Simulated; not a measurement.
# Gd4Si4, PBE: a self-consistent calculation at fixed positions

Program: an electronic-structure code (development build), plane waves with its own PAW datasets. The cell is a slab in vacuum. It was generated, and needn't be a real material.

## Input

Lengths are in Å, energies in eV and positions fractional. Keys for the starting density, mixing and convergence are left out.

```yaml
crystal:
  lattice:
    - [5.666926, 0.0, 0.0]
    - [0.024758, 7.952494, 0.0]
    - [0.0, 0.0, 19.32847387]
  atoms:
    - { symbol: Gd, position: [0.344903, 0.17972, 0.53549835] }
    - { symbol: Gd, position: [0.879792, 0.326818, 0.43976571] }
    - { symbol: Gd, position: [0.13634, 0.668384, 0.56023429] }
    - { symbol: Gd, position: [0.614178, 0.832258, 0.4510222] }
    - { symbol: Si, position: [0.619018, 0.534179, 0.55036706] }
    - { symbol: Si, position: [0.121032, 0.955034, 0.462796] }
    - { symbol: Si, position: [0.878446, 0.042939, 0.55779016] }
    - { symbol: Si, position: [0.415458, 0.482802, 0.44855033] }
kpoints:
  mp_grid: { grid: [3, 3, 1], shift: [0.5, 0.0, 0.0] }
magnetization:
  spin_polarized: false
scf:
  occupations: { method: methfessel_paxton, width: 0.1479 }
  lower_state_search: "off"
hamiltonian:
  pseudopotentials: { kind: paw }
  xc: pbe
efield:
  axis: 3
  dipole_correction: true
  amplitude: -0.3
basis:
  ecutwfc: 420
```

## Result

- Free energy: -39842.2202 eV per cell, -4980.2775 eV per atom (its zero depends on the PAW datasets)
- Energy extrapolated to zero smearing: -39842.2625 eV per cell
- Valence electrons: 88
- k-points at the start of the run: 5
- Spin: not polarised

Electrons near each atom are the smooth valence density's integral over a sphere (radii in Å: Gd 1.40, Si 1.40). The spheres may overlap, only waves up to 11 Å⁻¹ are summed, and the values aren't ionic charges.

| Atom | Electrons |
|---|---|
| Gd 1 | 15.92 |
| Gd 2 | 15.81 |
| Gd 3 | 15.82 |
| Gd 4 | 15.84 |
| Si 5 | 3.27 |
| Si 6 | 3.39 |
| Si 7 | 3.18 |
| Si 8 | 3.32 |

Long-wave Fourier components of the smooth valence density, as its integral over the cell times exp(-iG·r), in electrons:

| h k l | d, Å | Re | Im |
|---|---|---|---|
| 0 0 1 | 19.328 | -81.9 | -0.85 |
| 0 0 2 | 9.664 | 65.3 | 1.60 |
| 0 1 0 | 7.952 | -0.69 | -0.41 |
| 0 1 1 | 7.354 | -2.61 | 0.11 |
| 0 1 -1 | 7.354 | 2.81 | 1.21 |
| 0 0 3 | 6.443 | -42.7 | -2.04 |
| 0 1 2 | 6.141 | 5.87 | -0.27 |
| 0 1 -2 | 6.141 | -2.99 | -2.42 |
| 1 0 0 | 5.667 | 0.47 | -3.15 |
| 1 0 1 | 5.438 | 11.0 | 4.80 |
| 1 0 -1 | 5.438 | -10.7 | 1.77 |
| 0 1 3 | 5.006 | -7.94 | 0.81 |
| 0 1 -3 | 5.006 | 1.06 | 3.80 |
| 1 0 2 | 4.888 | -22.0 | -6.27 |

This state isn't known to be the ground state.
